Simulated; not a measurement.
# ZrO, a composed functional: a self-consistent calculation at fixed positions

Program: an electronic-structure code (development build), plane waves with its own PAW datasets. The cell is a known structure type with other elements put in, at an estimated volume. It was generated, and needn't be a real material.

## Input

Lengths are in Å, energies in eV and positions fractional. Keys for the starting density, mixing and convergence are left out.

```yaml
crystal:
  lattice:
    - [0.0, 2.362289, 2.362289]
    - [2.362289, 0.0, 2.362289]
    - [2.362289, 2.362289, 0.0]
  atoms:
    - { symbol: Zr, position: [0.0, 0.0, 0.0] }
    - { symbol: O, position: [0.25, 0.25, 0.25] }
kpoints:
  mp_grid: { grid: [7, 7, 7], shift: [0.0, 0.0, 0.0] }
magnetization:
  spin_polarized: false
scf:
  occupations: { method: fermi_dirac }
  lower_state_search: "off"
hamiltonian:
  pseudopotentials: { kind: paw }
  xc: { exchange: r2scan, correlation: pbesol }
basis:
  ecutwfc: 500
```

## Result

- Free energy: -4773.8362 eV per cell, -2386.9181 eV per atom (its zero depends on the PAW datasets)
- Energy extrapolated to zero smearing: -4773.8247 eV per cell
- Valence electrons: 18
- k-points at the start of the run: 20
- Spin: not polarised

Electrons near each atom are the smooth valence density's integral over a sphere (radii in Å: Zr 1.40, O 0.95). The spheres may overlap, only waves up to 11 Å⁻¹ are summed, and the values aren't ionic charges.

| Atom | Electrons |
|---|---|
| Zr 1 | 10.54 |
| O 2 | 5.97 |

Long-wave Fourier components of the smooth valence density, as its integral over the cell times exp(-iG·r), in electrons:

| h k l | d, Å | Re | Im |
|---|---|---|---|
| 0 0 1 | 2.728 | 5.32 | -4.07 |
| 0 1 0 | 2.728 | 5.32 | -4.07 |
| 1 0 0 | 2.728 | 5.32 | -4.07 |
| 1 1 1 | 2.728 | 5.32 | 4.07 |
| 0 1 1 | 2.362 | 0.37 | 0.00 |
| 1 0 1 | 2.362 | 0.37 | 0.00 |
| 1 1 0 | 2.362 | 0.37 | 0.00 |
| 0 1 -1 | 1.670 | 4.43 | 0.00 |
| 1 0 -1 | 1.670 | 4.43 | 0.00 |
| 1 1 2 | 1.670 | 4.43 | 0.00 |
| 1 2 1 | 1.670 | 4.43 | 0.00 |
| 1 -1 0 | 1.670 | 4.43 | 0.00 |
| 2 1 1 | 1.670 | 4.43 | 0.00 |
| 0 1 2 | 1.425 | 1.12 | 1.59 |

This state isn't known to be the ground state.
